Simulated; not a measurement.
# Ru2Ce2Si2, a composed functional: a self-consistent calculation at fixed positions

Program: an electronic-structure code (development build), plane waves with its own PAW datasets. The cell is strained, with displaced atoms. It was generated, and needn't be a real material.

## Input

Lengths are in Å, energies in eV and positions fractional. Keys for the starting density, mixing and convergence are left out.

```yaml
crystal:
  lattice:
    - [3.963182, -0.03407, -0.177265]
    - [-0.03407, 4.278394, 0.063302]
    - [-0.291175, 0.103981, 6.896774]
  atoms:
    - { symbol: Ru, position: [0.751765, 0.24464, 0.005867] }
    - { symbol: Ru, position: [0.229348, 0.735369, 0.98311] }
    - { symbol: Ce, position: [0.25655, 0.25639, 0.672293] }
    - { symbol: Ce, position: [0.74868, 0.73803, 0.316983] }
    - { symbol: Si, position: [0.238855, 0.247512, 0.170548] }
    - { symbol: Si, position: [0.74706, 0.763237, 0.815284] }
kpoints:
  mp_grid: { grid: [5, 4, 3], shift: [0.5, 0.5, 0.0] }
magnetization:
  spin_polarized: false
scf:
  occupations: { method: fermi_dirac }
  lower_state_search: standard
hamiltonian:
  pseudopotentials: { kind: paw }
  xc: { exchange: r2scan, correlation: pbe }
basis:
  ecutwfc: 500
```

## Result

- Free energy: -26239.9476 eV per cell, -4373.3246 eV per atom (its zero depends on the PAW datasets)
- Energy extrapolated to zero smearing: -26239.7929 eV per cell
- Valence electrons: 64
- k-points at the start of the run: 30
- Spin: not polarised

Electrons near each atom are the smooth valence density's integral over a sphere (radii in Å: Ru 1.40, Ce 1.40, Si 1.40). The spheres may overlap, only waves up to 11 Å⁻¹ are summed, and the values aren't ionic charges.

| Atom | Electrons |
|---|---|
| Ru 1 | 15.64 |
| Ru 2 | 15.63 |
| Ce 3 | 9.39 |
| Ce 4 | 9.38 |
| Si 5 | 4.10 |
| Si 6 | 4.08 |

Long-wave Fourier components of the smooth valence density, as its integral over the cell times exp(-iG·r), in electrons:

| h k l | d, Å | Re | Im |
|---|---|---|---|
| 0 0 1 | 6.875 | 23.2 | 0.84 |
| 0 1 0 | 4.277 | -1.32 | -0.07 |
| 1 0 0 | 3.952 | 1.43 | 0.11 |
| 0 1 1 | 3.679 | 5.83 | 0.33 |
| 0 1 -1 | 3.585 | -6.26 | -0.06 |
| 1 0 -1 | 3.562 | -7.33 | 0.53 |
| 0 0 2 | 3.437 | 12.4 | 0.83 |
| 1 0 1 | 3.305 | 10.1 | 0.21 |
| 1 -1 0 | 2.924 | -8.32 | -0.04 |
| 1 1 0 | 2.881 | 8.16 | 2.26 |
| 1 -1 -1 | 2.776 | -20.4 | 0.93 |
| 0 1 2 | 2.718 | -9.78 | -0.95 |
| 1 0 -2 | 2.712 | 5.76 | -0.54 |
| 1 1 -1 | 2.700 | 20.6 | 1.45 |

This state isn't known to be the ground state.
